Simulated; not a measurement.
# Ge2S3, ωPBEh: a self-consistent calculation at fixed positions

Program: an electronic-structure code (development build), plane waves with its own PAW datasets. The cell is a known structure type with other elements put in, then strained and with its atoms displaced. It was generated, and needn't be a real material.

## Input

Lengths are in Å, energies in eV and positions fractional. Keys for the starting density, mixing and convergence are left out.

```yaml
crystal:
  lattice:
    - [1.950009, 3.044583, -0.032981]
    - [-1.811565, 2.964652, 0.12654]
    - [-0.413679, -1.878626, 8.715514]
  atoms:
    - { symbol: Ge, position: [0.460687, 0.360174, 0.193104] }
    - { symbol: Ge, position: [0.646817, 0.625211, 0.812945] }
    - { symbol: S, position: [0.992061, 0.952058, 0.985132] }
    - { symbol: S, position: [0.197733, 0.173093, 0.632198] }
    - { symbol: S, position: [0.712332, 0.871151, 0.375353] }
kpoints:
  mp_grid: { grid: [4, 4, 1], shift: [0, 0, 0] }
magnetization:
  spin_polarized: false
scf:
  occupations: { method: gaussian, width: 0.0939 }
hamiltonian:
  pseudopotentials: { kind: paw }
  xc: wpbeh
basis:
  ecutwfc: 420
```

## Result

The hybrid ran on the mesh above. Its free energy and density were then corrected to a 6×6×2 mesh, by adding the change that a PBE run showed between the two meshes.

- Free energy: -11300.4679 eV per cell, -2260.0936 eV per atom (its zero depends on the PAW datasets)
- Valence electrons: 46
- k-points at the start of the run: 10
- Spin: not polarised

Electrons near each atom are the smooth valence density's integral over a sphere (radii in Å: Ge 1.40, S 1.32). The spheres may overlap, only waves up to 11 Å⁻¹ are summed, and the values aren't ionic charges.

| Atom | Electrons |
|---|---|
| Ge 1 | 12.71 |
| Ge 2 | 12.77 |
| S 3 | 5.36 |
| S 4 | 5.15 |
| S 5 | 5.22 |

Long-wave Fourier components of the smooth valence density, as its integral over the cell times exp(-iG·r), in electrons:

| h k l | d, Å | Re | Im |
|---|---|---|---|
| 0 0 1 | 8.720 | 7.51 | 0.50 |
| 0 0 2 | 4.360 | -12.9 | 1.41 |
| 1 0 0 | 3.201 | -12.5 | 5.62 |
| 1 0 -1 | 3.194 | 2.65 | -2.69 |
| 0 1 0 | 3.126 | -7.26 | -0.24 |
| 0 1 -1 | 2.973 | 5.72 | 1.67 |
| 1 1 -1 | 2.971 | -12.9 | 5.10 |
| 1 1 0 | 2.946 | 1.29 | -0.43 |
| 0 1 1 | 2.914 | -14.4 | 0.31 |
| 0 0 3 | 2.907 | -10.8 | 1.34 |
| 1 0 1 | 2.846 | -8.75 | 6.56 |
| 1 0 -2 | 2.832 | 24.1 | -4.26 |
| 1 1 -2 | 2.695 | -8.94 | 4.48 |
| 1 1 1 | 2.641 | 22.2 | -3.88 |

This state isn't known to be the ground state.
